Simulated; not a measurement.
# Na4Tl4, LDA: a self-consistent calculation at fixed positions

Program: an electronic-structure code (development build), plane waves with its own PAW datasets. The cell is strained, with displaced atoms. It was generated, and needn't be a real material.

## Input

Lengths are in Å, energies in eV and positions fractional. Keys for the starting density, mixing and convergence are left out.

```yaml
crystal:
  lattice:
    - [-3.752019, 7.64296, 3.87876]
    - [3.862519, 0.052126, 3.885008]
    - [3.879469, 3.867617, 0.035176]
  atoms:
    - { symbol: Na, position: [0.044664, 0.172721, 0.102584] }
    - { symbol: Na, position: [0.540545, 0.668486, 0.197576] }
    - { symbol: Na, position: [0.427113, 0.263824, 0.919703] }
    - { symbol: Na, position: [0.934669, 0.811376, 0.865994] }
    - { symbol: Tl, position: [0.208198, 0.653054, 0.314307] }
    - { symbol: Tl, position: [0.682712, 0.112383, 0.313327] }
    - { symbol: Tl, position: [0.33732, 0.9075, 0.657379] }
    - { symbol: Tl, position: [0.796875, 0.404576, 0.639072] }
kpoints:
  mp_grid: { grid: [2, 4, 4], shift: [0.0, 0.0, 0.0] }
magnetization:
  spin_polarized: false
scf:
  occupations: { method: fermi_dirac }
  lower_state_search: "off"
hamiltonian:
  pseudopotentials: { kind: paw }
  xc: lda
basis:
  ecutwfc: 420
```

## Result

- Free energy: -50453.3910 eV per cell, -6306.6739 eV per atom (its zero depends on the PAW datasets)
- Energy extrapolated to zero smearing: -50453.3338 eV per cell
- Valence electrons: 88
- k-points at the start of the run: 20
- Spin: not polarised

Electrons near each atom are the smooth valence density's integral over a sphere (radii in Å: Na 1.40, Tl 1.40). The spheres may overlap, only waves up to 11 Å⁻¹ are summed, and the values aren't ionic charges.

| Atom | Electrons |
|---|---|
| Na 1 | 8.26 |
| Na 2 | 8.30 |
| Na 3 | 8.29 |
| Na 4 | 8.24 |
| Tl 5 | 11.30 |
| Tl 6 | 11.31 |
| Tl 7 | 11.31 |
| Tl 8 | 11.28 |

Long-wave Fourier components of the smooth valence density, as its integral over the cell times exp(-iG·r), in electrons:

| h k l | d, Å | Re | Im |
|---|---|---|---|
| 1 0 0 | 8.823 | -4.47 | 0.01 |
| 0 1 1 | 4.676 | 4.95 | -3.17 |
| 0 1 0 | 4.650 | 3.98 | 0.90 |
| 1 0 1 | 4.635 | 2.91 | 0.64 |
| 1 1 1 | 4.497 | 3.70 | -2.30 |
| 0 0 1 | 4.443 | 1.26 | -4.71 |
| 1 -1 0 | 4.416 | -13.8 | -3.58 |
| 2 0 0 | 4.411 | -4.07 | 5.69 |
| 1 1 0 | 3.866 | 11.4 | -2.09 |
| 1 -1 -1 | 3.843 | -0.96 | -0.91 |
| 2 0 1 | 3.831 | -6.35 | 0.74 |
| 2 1 1 | 3.561 | -6.60 | -2.12 |
| 1 0 -1 | 3.525 | 3.85 | -6.36 |
| 2 -1 0 | 3.492 | 5.07 | 1.62 |

This state isn't known to be the ground state.
